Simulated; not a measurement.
# Co2SmB2, r2SCAN: a self-consistent calculation at fixed positions

Program: an electronic-structure code (development build), plane waves with its own PAW datasets. The cell is disordered. It was generated, and needn't be a real material.

## Input

Lengths are in Å, energies in eV and positions fractional. Keys for the starting density, mixing and convergence are left out.

```yaml
crystal:
  lattice:
    - [4.088536, -0.044886, -0.161806]
    - [0.539109, 4.43139, 0.433518]
    - [-0.033595, -0.86862, 3.570109]
  atoms:
    - { symbol: Co, position: [0.700573, 0.961054, 0.78938] }
    - { symbol: Co, position: [0.355815, 0.937315, 0.267855] }
    - { symbol: Sm, position: [0.951067, 0.476734, 0.138246] }
    - { symbol: B, position: [0.478361, 0.364244, 0.489036] }
    - { symbol: B, position: [0.191868, 0.797677, 0.735401] }
kpoints:
  mp_grid: { grid: [5, 4, 5], shift: [0.0, 0.5, 0.5] }
magnetization:
  spin_polarized: false
scf:
  occupations: { method: fermi_dirac }
  lower_state_search: standard
hamiltonian:
  pseudopotentials: { kind: paw }
  xc: r2scan
basis:
  ecutwfc: 500
```

## Result

- Free energy: -18827.4013 eV per cell, -3765.4803 eV per atom (its zero depends on the PAW datasets)
- Energy extrapolated to zero smearing: -18827.2695 eV per cell
- Valence electrons: 56
- k-points at the start of the run: 50
- Spin: not polarised

Electrons near each atom are the smooth valence density's integral over a sphere (radii in Å: Co 1.39, Sm 1.40, B 1.15). The spheres may overlap, only waves up to 11 Å⁻¹ are summed, and the values aren't ionic charges.

| Atom | Electrons |
|---|---|
| Co 1 | 16.88 |
| Co 2 | 17.15 |
| Sm 3 | 13.90 |
| B 4 | 2.59 |
| B 5 | 2.85 |

Long-wave Fourier components of the smooth valence density, as its integral over the cell times exp(-iG·r), in electrons:

| h k l | d, Å | Re | Im |
|---|---|---|---|
| 0 1 0 | 4.418 | 15.5 | 7.93 |
| 1 0 0 | 4.067 | -3.83 | 3.59 |
| 0 0 1 | 3.636 | 6.52 | -6.56 |
| 1 1 0 | 3.154 | -16.2 | -4.07 |
| 0 1 -1 | 3.018 | -2.46 | -7.02 |
| 1 -1 0 | 2.853 | -19.7 | 3.27 |
| 1 0 -1 | 2.753 | 23.5 | 7.03 |
| 1 0 1 | 2.671 | -11.8 | 4.20 |
| 0 1 1 | 2.636 | -2.81 | 6.53 |
| 1 1 -1 | 2.540 | 16.9 | -2.26 |
| 1 -1 1 | 2.321 | -19.7 | 15.8 |
| 1 1 1 | 2.251 | -25.7 | 3.29 |
| 0 2 0 | 2.209 | 21.4 | 14.9 |
| 1 -1 -1 | 2.175 | 12.0 | -9.15 |

This state isn't known to be the ground state.
